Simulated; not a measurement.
# Cu4Ag4S4, a composed functional: a self-consistent calculation at fixed positions

Program: an electronic-structure code (development build), plane waves with its own PAW datasets. The cell is strained, with displaced atoms. It was generated, and needn't be a real material.

## Input

Lengths are in Å, energies in eV and positions fractional. Keys for the starting density, mixing and convergence are left out.

```yaml
crystal:
  lattice:
    - [4.001868, 0.078984, -0.023233]
    - [0.128654, 6.412537, 0.007923]
    - [-0.045524, 0.009531, 7.916284]
  atoms:
    - { symbol: Cu, position: [0.977462, 0.575893, 0.72167] }
    - { symbol: Cu, position: [0.019166, 0.407727, 0.202012] }
    - { symbol: Cu, position: [0.508628, 0.064951, 0.733148] }
    - { symbol: Cu, position: [0.479668, 0.950969, 0.222225] }
    - { symbol: Ag, position: [0.969384, 0.947904, 0.497756] }
    - { symbol: Ag, position: [0.980616, 0.055751, 0.02349] }
    - { symbol: Ag, position: [0.455464, 0.444425, 0.963739] }
    - { symbol: Ag, position: [0.523773, 0.554726, 0.476755] }
    - { symbol: S, position: [0.034993, 0.225334, 0.729749] }
    - { symbol: S, position: [0.986516, 0.776031, 0.221812] }
    - { symbol: S, position: [0.5057, 0.69111, 0.763704] }
    - { symbol: S, position: [0.533368, 0.252565, 0.263846] }
kpoints:
  mp_grid: { grid: [5, 3, 3], shift: [0.0, 0.0, 0.5] }
magnetization:
  spin_polarized: false
scf:
  occupations: { method: fermi_dirac }
  lower_state_search: "off"
hamiltonian:
  pseudopotentials: { kind: paw }
  xc: { exchange: slater, correlation: pbe }
basis:
  ecutwfc: 420
```

## Result

- Free energy: -59127.1769 eV per cell, -4927.2647 eV per atom (its zero depends on the PAW datasets)
- Energy extrapolated to zero smearing: -59127.1707 eV per cell
- Valence electrons: 176
- k-points at the start of the run: 23
- Spin: not polarised

Electrons near each atom are the smooth valence density's integral over a sphere (radii in Å: Cu 1.40, Ag 1.40, S 1.32). The spheres may overlap, only waves up to 11 Å⁻¹ are summed, and the values aren't ionic charges.

| Atom | Electrons |
|---|---|
| Cu 1 | 19.08 |
| Cu 2 | 18.72 |
| Cu 3 | 18.72 |
| Cu 4 | 19.12 |
| Ag 5 | 18.01 |
| Ag 6 | 18.14 |
| Ag 7 | 18.16 |
| Ag 8 | 18.02 |
| S 9 | 5.46 |
| S 10 | 5.44 |
| S 11 | 5.70 |
| S 12 | 5.61 |

Long-wave Fourier components of the smooth valence density, as the integral over the cell of the density times exp(-iG·r), in electrons:

| h k l | d, Å | Re | Im |
|---|---|---|---|
| 0 0 1 | 7.916 | 3.21 | -0.68 |
| 0 1 0 | 6.409 | 2.38 | -4.04 |
| 0 1 1 | 4.988 | -3.90 | -28.8 |
| 0 1 -1 | 4.974 | 2.89 | -14.9 |
| 1 0 0 | 3.999 | 0.23 | 2.32 |
| 0 0 2 | 3.958 | -17.1 | -17.7 |
| 1 0 -1 | 3.586 | 5.34 | -4.89 |
| 1 0 1 | 3.553 | -2.15 | -11.4 |
| 1 1 0 | 3.455 | -5.62 | 3.97 |
| 0 1 2 | 3.372 | -5.03 | -6.69 |
| 0 1 -2 | 3.363 | -0.16 | 11.4 |
| 1 -1 0 | 3.334 | 1.42 | 4.08 |
| 0 2 0 | 3.204 | 67.5 | -2.91 |
| 1 1 -1 | 3.177 | 13.8 | 2.42 |

This state isn't known to be the ground state.
